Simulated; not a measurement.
# Au4La4, r2SCAN: a self-consistent calculation at fixed positions

Program: an electronic-structure code (development build), plane waves with its own PAW datasets. The cell is disordered. It was generated, and needn't be a real material.

## Input

Lengths are in Å, energies in eV and positions fractional. Keys for the starting density, mixing and convergence are left out.

```yaml
crystal:
  lattice:
    - [7.565759, 0.377523, -1.056559]
    - [1.387509, 5.84919, -0.750219]
    - [-0.416392, -0.582849, 5.515501]
  atoms:
    - { symbol: Au, position: [0.476407, 0.750175, 0.238846] }
    - { symbol: Au, position: [0.548037, 0.104865, 0.118049] }
    - { symbol: Au, position: [0.147711, 0.162933, 0.202325] }
    - { symbol: Au, position: [0.816149, 0.313779, 0.311669] }
    - { symbol: La, position: [0.580143, 0.493546, 0.719453] }
    - { symbol: La, position: [0.217706, 0.297201, 0.762777] }
    - { symbol: La, position: [0.89478, 0.811673, 0.933698] }
    - { symbol: La, position: [0.142954, 0.766765, 0.488525] }
kpoints:
  mp_grid: { grid: [3, 3, 4], shift: [0.0, 0.0, 0.0] }
magnetization:
  spin_polarized: false
scf:
  occupations: { method: gaussian, width: 0.0164 }
  lower_state_search: "off"
hamiltonian:
  pseudopotentials: { kind: paw }
  xc: r2scan
basis:
  ecutwfc: 500
```

## Result

- Free energy: -77713.8190 eV per cell, -9714.2274 eV per atom (its zero depends on the PAW datasets)
- Energy extrapolated to zero smearing: -77713.8187 eV per cell
- Valence electrons: 120
- k-points at the start of the run: 19
- Spin: not polarised

Electrons near each atom are the smooth valence density's integral over a sphere (radii in Å: Au 1.40, La 1.40). The spheres may overlap, only waves up to 11 Å⁻¹ are summed, and the values aren't ionic charges.

| Atom | Electrons |
|---|---|
| Au 1 | 17.84 |
| Au 2 | 17.94 |
| Au 3 | 17.95 |
| Au 4 | 17.92 |
| La 5 | 8.22 |
| La 6 | 8.31 |
| La 7 | 8.29 |
| La 8 | 8.32 |

Long-wave Fourier components of the smooth valence density, as its integral over the cell times exp(-iG·r), in electrons:

| h k l | d, Å | Re | Im |
|---|---|---|---|
| 1 0 0 | 7.226 | -9.77 | -1.42 |
| 0 1 0 | 5.689 | 8.74 | -15.6 |
| 0 0 1 | 5.331 | 10.2 | -40.1 |
| 1 1 0 | 5.146 | 1.73 | -20.8 |
| 1 0 -1 | 4.653 | -13.2 | -5.78 |
| 1 1 -1 | 4.376 | 9.67 | 13.4 |
| 0 1 -1 | 4.323 | 27.7 | 11.6 |
| 1 -1 0 | 4.005 | -4.62 | 3.68 |
| 1 0 1 | 4.000 | -5.89 | 9.10 |
| 2 0 0 | 3.613 | 9.19 | -13.2 |
| 0 1 1 | 3.565 | 3.05 | -19.7 |
| 2 1 0 | 3.472 | -2.59 | 11.2 |
| 2 1 -1 | 3.348 | -8.21 | -4.04 |
| 1 -1 1 | 3.277 | 17.6 | 18.6 |

This state isn't known to be the ground state.
